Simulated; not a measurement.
# Sr2Bi2F2S4, r2SCAN: a self-consistent calculation at fixed positions

Program: an electronic-structure code (development build), plane waves with its own PAW datasets. The cell is a crystal's, with a point defect. It was generated, and needn't be a real material.

## Input

Lengths are in Å, energies in eV and positions fractional. Keys for the starting density, mixing and convergence are left out.

```yaml
crystal:
  lattice:
    - [4.173854, -0.040026, -0.010955]
    - [-0.040026, 4.160799, -0.034514]
    - [-0.037101, -0.116884, 14.223712]
  atoms:
    - { symbol: Sr, position: [0.261064, 0.242508, 0.099648] }
    - { symbol: Bi, position: [0.73709, 0.7587, 0.91449] }
    - { symbol: F, position: [0.706238, 0.191744, 0.963099] }
    - { symbol: F, position: [0.267251, 0.742627, 0.993944] }
    - { symbol: Bi, position: [0.184299, 0.240083, 0.625029] }
    - { symbol: Sr, position: [0.717047, 0.730309, 0.386875] }
    - { symbol: S, position: [0.308351, 0.225033, 0.380708] }
    - { symbol: S, position: [0.761722, 0.715049, 0.631624] }
    - { symbol: S, position: [0.283931, 0.22197, 0.834796] }
    - { symbol: S, position: [0.798144, 0.70506, 0.186504] }
kpoints:
  mp_grid: { grid: [4, 4, 2], shift: [0.0, 0.0, 0.5] }
magnetization:
  spin_polarized: false
scf:
  occupations: { method: fermi_dirac }
  lower_state_search: "off"
hamiltonian:
  pseudopotentials: { kind: paw }
  xc: r2scan
basis:
  ecutwfc: 500
```

## Result

- Free energy: -37184.2336 eV per cell, -3718.4234 eV per atom (its zero depends on the PAW datasets)
- Energy extrapolated to zero smearing: -37184.2108 eV per cell
- Valence electrons: 88
- k-points at the start of the run: 16
- Spin: not polarised

Electrons near each atom are the smooth valence density's integral over a sphere (radii in Å: Sr 1.40, Bi 1.40, F 0.96, S 1.32). The spheres may overlap, only waves up to 11 Å⁻¹ are summed, and the values aren't ionic charges.

| Atom | Electrons |
|---|---|
| Sr 1 | 7.96 |
| Bi 2 | 12.71 |
| F 3 | 6.85 |
| F 4 | 6.75 |
| Bi 5 | 12.54 |
| Sr 6 | 8.09 |
| S 7 | 5.32 |
| S 8 | 5.22 |
| S 9 | 5.19 |
| S 10 | 5.26 |

Long-wave Fourier components of the smooth valence density, as the integral over the cell of the density times exp(-iG·r), in electrons:

| h k l | d, Å | Re | Im |
|---|---|---|---|
| 0 0 1 | 14.222 | 13.3 | 7.50 |
| 0 0 2 | 7.111 | 16.2 | 3.23 |
| 0 0 3 | 4.741 | 17.7 | 12.0 |
| 1 0 0 | 4.173 | -1.61 | 0.59 |
| 0 1 0 | 4.160 | 1.92 | 0.19 |
| 0 1 -1 | 4.011 | -2.20 | 4.41 |
| 1 0 -1 | 4.010 | -6.33 | 2.31 |
| 1 0 1 | 3.998 | -2.18 | 7.23 |
| 0 1 1 | 3.975 | 7.50 | 8.58 |
| 0 1 -2 | 3.617 | 16.1 | 0.76 |
| 1 0 -2 | 3.608 | 14.0 | 10.2 |
| 1 0 2 | 3.591 | -20.4 | -7.46 |
| 0 1 2 | 3.565 | -11.4 | 5.50 |
| 0 0 4 | 3.555 | -23.2 | 13.2 |

This state isn't known to be the ground state.
